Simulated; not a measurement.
# ZrInAu2, HSE06 with spin-orbit coupling: a self-consistent calculation at fixed positions

Program: an electronic-structure code (development build), plane waves with its own PAW datasets. The cell is strained, with displaced atoms. It was generated, and needn't be a real material.

## Input

Lengths are in Å, energies in eV and positions fractional. Keys for the starting density, mixing and convergence are left out.

```yaml
crystal:
  lattice:
    - [0.12993, 3.399058, 3.418606]
    - [3.429741, 0.069791, 3.478745]
    - [3.492423, 3.521879, 0.007109]
  atoms:
    - { symbol: Zr, position: [0.460153, 0.526868, 0.476262] }
    - { symbol: In, position: [0.985672, 0.006219, 0.021893] }
    - { symbol: Au, position: [0.257586, 0.260321, 0.266831] }
    - { symbol: Au, position: [0.759708, 0.743693, 0.753497] }
kpoints:
  mp_grid: { grid: [3, 3, 3], shift: [0, 0, 0] }
magnetization:
  noncollinear: true
  spin_orbit: true
scf:
  occupations: { method: fermi_dirac }
hamiltonian:
  pseudopotentials: { kind: paw_fr }
  xc: hse06
basis:
  ecutwfc: 420
```

## Result

The hybrid ran on the mesh above. Its free energy and density were then corrected to a 5×5×5 mesh, by adding the change that a PBE run showed between the two meshes.

- Free energy: -36118.0760 eV per cell, -9029.5190 eV per atom (its zero depends on the PAW datasets)
- Valence electrons: 63
- k-points at the start of the run: 14
- Spin: spinor wavefunctions, with every site's spin moment under 0.01 μB

Electrons near each atom are the smooth valence density's integral over a sphere (radii in Å: Zr 1.40, In 1.40, Au 1.40). The spheres may overlap, only waves up to 11 Å⁻¹ are summed, and the values aren't ionic charges.

| Atom | Electrons |
|---|---|
| Zr 1 | 9.88 |
| In 2 | 11.48 |
| Au 3 | 17.96 |
| Au 4 | 17.97 |

Long-wave Fourier components of the smooth valence density, as its integral over the cell times exp(-iG·r), in electrons:

| h k l | d, Å | Re | Im |
|---|---|---|---|
| 1 1 1 | 4.031 | 4.27 | -2.95 |
| 0 0 1 | 4.019 | 0.41 | -2.38 |
| 0 1 0 | 3.921 | 0.26 | 0.94 |
| 1 0 0 | 3.830 | 2.05 | -1.06 |
| 1 1 0 | 3.444 | -10.9 | 2.76 |
| 1 0 1 | 3.421 | -11.3 | 5.36 |
| 0 1 1 | 3.392 | -10.9 | 0.38 |
| 1 1 2 | 2.480 | 28.9 | -3.42 |
| 0 1 -1 | 2.447 | 29.2 | 0.20 |
| 1 2 1 | 2.442 | 28.9 | -3.16 |
| 2 1 1 | 2.408 | 27.9 | -1.42 |
| 1 0 -1 | 2.392 | 28.4 | 1.93 |
| 1 -1 0 | 2.343 | 27.3 | 1.65 |
| 1 0 2 | 2.101 | 3.20 | -3.00 |

This state isn't known to be the ground state.
